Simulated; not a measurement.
# BaHo2CoO5, PBE: a self-consistent calculation at fixed positions

Program: an electronic-structure code (development build), plane waves with its own PAW datasets. The cell is a known structure type with other elements put in, then strained and with its atoms displaced. It was generated, and needn't be a real material.

## Input

Lengths are in Å, energies in eV and positions fractional. Keys for the starting density, mixing and convergence are left out.

```yaml
crystal:
  lattice:
    - [-0.148326, 5.991231, 0.034584]
    - [3.775996, -0.095182, -0.043386]
    - [1.880855, 2.913742, -5.945909]
  atoms:
    - { symbol: Ba, position: [0.995171, 0.008348, 0.999835] }
    - { symbol: Ho, position: [0.700736, 0.205164, 0.595672] }
    - { symbol: Ho, position: [0.293083, 0.797854, 0.40194] }
    - { symbol: Co, position: [0.499264, 0.493644, 0.005167] }
    - { symbol: O, position: [0.507241, 0.009125, 0.989436] }
    - { symbol: O, position: [0.108822, 0.34334, 0.300434] }
    - { symbol: O, position: [0.600063, 0.338416, 0.29377] }
    - { symbol: O, position: [0.889178, 0.646173, 0.701168] }
    - { symbol: O, position: [0.400693, 0.655017, 0.709753] }
kpoints:
  mp_grid: { grid: [4, 5, 3], shift: [0.5, 0.5, 0.5] }
magnetization:
  spin_polarized: false
scf:
  occupations: { method: fermi_dirac }
  lower_state_search: "off"
hamiltonian:
  pseudopotentials: { kind: paw }
  xc: pbe
basis:
  ecutwfc: 420
```

## Result

- Free energy: -36555.9256 eV per cell, -4061.7695 eV per atom (its zero depends on the PAW datasets)
- Energy extrapolated to zero smearing: -36555.1699 eV per cell
- Valence electrons: 99
- k-points at the start of the run: 30
- Spin: not polarised

Electrons near each atom are the smooth valence density's integral over a sphere (radii in Å: Ba 1.40, Ho 1.40, Co 1.39, O 0.95). The spheres may overlap, only waves up to 11 Å⁻¹ are summed, and the values aren't ionic charges.

| Atom | Electrons |
|---|---|
| Ba 1 | 7.34 |
| Ho 2 | 18.97 |
| Ho 3 | 18.94 |
| Co 4 | 16.84 |
| O 5 | 5.70 |
| O 6 | 5.59 |
| O 7 | 5.59 |
| O 8 | 5.58 |
| O 9 | 5.58 |

Long-wave Fourier components of the smooth valence density, as its integral over the cell times exp(-iG·r), in electrons:

| h k l | d, Å | Re | Im |
|---|---|---|---|
| 0 0 1 | 5.940 | -8.04 | -0.28 |
| 1 0 0 | 5.368 | -24.6 | 0.27 |
| 1 0 1 | 5.322 | -25.8 | 0.09 |
| 0 1 1 | 3.618 | -7.25 | -0.55 |
| 0 1 0 | 3.572 | -6.62 | -1.45 |
| 1 0 -1 | 3.319 | 9.06 | 0.44 |
| 1 0 2 | 3.287 | 10.7 | 1.21 |
| 1 -1 0 | 3.265 | -16.3 | -1.02 |
| 1 1 1 | 3.122 | -14.7 | -0.22 |
| 2 0 1 | 2.993 | 29.3 | 1.14 |
| 0 0 2 | 2.970 | 14.4 | 0.17 |
| 1 -1 -1 | 2.892 | 32.9 | 1.02 |
| 1 -1 1 | 2.831 | 32.0 | -0.11 |
| 1 1 2 | 2.778 | 30.9 | 0.35 |

This state isn't known to be the ground state.
